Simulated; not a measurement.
# Cl8Pb2, PBE: a self-consistent calculation at fixed positions

Program: an electronic-structure code (development build), plane waves with its own PAW datasets. The cell is a known structure type with other elements put in, then strained and with its atoms displaced. It was generated, and needn't be a real material.

## Input

Lengths are in Å, energies in eV and positions fractional. Keys for the starting density, mixing and convergence are left out.

```yaml
crystal:
  lattice:
    - [-4.272625, 4.251755, 3.766173]
    - [4.397923, -4.360125, 4.025301]
    - [4.292816, 4.380316, -3.886351]
  atoms:
    - { symbol: Cl, position: [0.337551, 0.781608, 0.496594] }
    - { symbol: Cl, position: [0.795626, 0.78052, 0.451477] }
    - { symbol: Cl, position: [0.727353, 0.760552, 0.929823] }
    - { symbol: Cl, position: [0.755742, 0.373791, 0.06423] }
    - { symbol: Cl, position: [0.647319, 0.208178, 0.452286] }
    - { symbol: Cl, position: [0.230331, 0.664131, 0.952032] }
    - { symbol: Cl, position: [0.223314, 0.176796, 0.9873] }
    - { symbol: Cl, position: [0.146799, 0.248825, 0.559684] }
    - { symbol: Pb, position: [0.08992, 0.845711, 0.275119] }
    - { symbol: Pb, position: [0.868353, 0.09559, 0.774691] }
kpoints:
  mp_grid: { grid: [3, 3, 3], shift: [0.5, 0.0, 0.5] }
magnetization:
  spin_polarized: false
scf:
  occupations: { method: fermi_dirac }
  lower_state_search: "off"
hamiltonian:
  pseudopotentials: { kind: paw }
  xc: pbe
basis:
  ecutwfc: 420
```

## Result

- Free energy: -32451.6157 eV per cell, -3245.1616 eV per atom (its zero depends on the PAW datasets)
- Energy extrapolated to zero smearing: -32451.4741 eV per cell
- Valence electrons: 84
- k-points at the start of the run: 14
- Spin: not polarised

Electrons near each atom are the smooth valence density's integral over a sphere (radii in Å: Cl 1.28, Pb 1.40). The spheres may overlap, only waves up to 11 Å⁻¹ are summed, and the values aren't ionic charges.

| Atom | Electrons |
|---|---|
| Cl 1 | 6.21 |
| Cl 2 | 6.19 |
| Cl 3 | 6.07 |
| Cl 4 | 6.06 |
| Cl 5 | 6.00 |
| Cl 6 | 6.01 |
| Cl 7 | 6.24 |
| Cl 8 | 6.07 |
| Pb 9 | 11.84 |
| Pb 10 | 11.92 |

Long-wave Fourier components of the smooth valence density, as its integral over the cell times exp(-iG·r), in electrons:

| h k l | d, Å | Re | Im |
|---|---|---|---|
| 0 0 1 | 6.139 | -0.41 | 0.97 |
| 1 -1 0 | 6.106 | 3.25 | 0.62 |
| 0 1 0 | 5.893 | 15.4 | 4.34 |
| 0 1 -1 | 5.863 | -19.6 | -4.87 |
| 1 0 -1 | 5.708 | 9.71 | 1.08 |
| 1 0 0 | 5.702 | 16.7 | 2.94 |
| 1 -1 -1 | 4.344 | 25.2 | -5.97 |
| 1 -1 1 | 4.315 | -20.6 | 4.21 |
| 1 1 -1 | 3.893 | -2.58 | -0.49 |
| 1 -2 0 | 3.525 | 0.09 | 3.16 |
| 1 -2 1 | 3.511 | -3.20 | 6.05 |
| 0 1 1 | 3.501 | 4.63 | 1.10 |
| 0 1 -2 | 3.482 | -0.03 | -7.25 |
| 1 0 -2 | 3.456 | -8.81 | -4.75 |

This state isn't known to be the ground state.
